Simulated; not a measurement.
# W2Se4, ωPBEh: a self-consistent calculation at fixed positions

Program: an electronic-structure code (development build), plane waves with its own PAW datasets. The cell is strained, with displaced atoms. It was generated, and needn't be a real material.

## Input

Lengths are in Å, energies in eV and positions fractional. Keys for the starting density, mixing and convergence are left out.

```yaml
crystal:
  lattice:
    - [1.586238, 2.756156, -0.017585]
    - [-1.622681, 2.777197, -0.026287]
    - [0.034302, -0.099856, 12.574807]
  atoms:
    - { symbol: W, position: [0.354745, 0.327786, 0.251901], spin: 1.0 }
    - { symbol: W, position: [0.662274, 0.683459, 0.747267], spin: 1.0 }
    - { symbol: Se, position: [0.313826, 0.328198, 0.622871] }
    - { symbol: Se, position: [0.6494, 0.67645, 0.118721] }
    - { symbol: Se, position: [0.310029, 0.333352, 0.878995] }
    - { symbol: Se, position: [0.680964, 0.655567, 0.372883] }
kpoints:
  mp_grid: { grid: [4, 4, 1], shift: [0, 0, 0] }
magnetization:
  spin_polarized: true
scf:
  occupations: { method: fermi_dirac }
hamiltonian:
  pseudopotentials: { kind: paw }
  xc: wpbeh
basis:
  ecutwfc: 420
```

## Result

The hybrid ran on the mesh above. Its free energy and density were then corrected to a 6×6×2 mesh, by adding the change that a PBE run showed between the two meshes.

- Free energy: -42634.8062 eV per cell, -7105.8010 eV per atom (its zero depends on the PAW datasets)
- Valence electrons: 92
- k-points at the start of the run: 10
- Spin: collinear, with every site's spin moment under 0.01 μB

Electrons near each atom are the smooth valence density's integral over a sphere (radii in Å: W 1.40, Se 1.40). The spheres may overlap, only waves up to 11 Å⁻¹ are summed, and the values aren't ionic charges.

| Atom | Electrons |
|---|---|
| W 1 | 12.84 |
| W 2 | 12.81 |
| Se 3 | 15.50 |
| Se 4 | 15.33 |
| Se 5 | 15.36 |
| Se 6 | 15.58 |

Long-wave Fourier components of the smooth valence density, as its integral over the cell times exp(-iG·r), in electrons:

| h k l | d, Å | Re | Im |
|---|---|---|---|
| 0 0 1 | 12.573 | 0.31 | -0.13 |
| 0 0 2 | 6.287 | -21.8 | -0.10 |
| 0 0 3 | 4.191 | 2.67 | 0.38 |
| 0 0 4 | 3.143 | -29.1 | -1.66 |
| 0 1 0 | 2.792 | -26.5 | -0.04 |
| 1 1 0 | 2.766 | -29.5 | -1.30 |
| 1 0 0 | 2.760 | -25.8 | -1.00 |
| 0 1 -1 | 2.732 | -12.4 | 0.09 |
| 0 1 1 | 2.718 | 13.4 | 1.53 |
| 1 1 -1 | 2.711 | 12.5 | 2.43 |
| 1 0 -1 | 2.698 | -15.7 | -2.95 |
| 1 0 1 | 2.694 | 13.4 | 1.76 |
| 1 1 1 | 2.693 | -11.8 | -3.29 |
| 0 1 -2 | 2.563 | 3.82 | 1.02 |

This state isn't known to be the ground state.
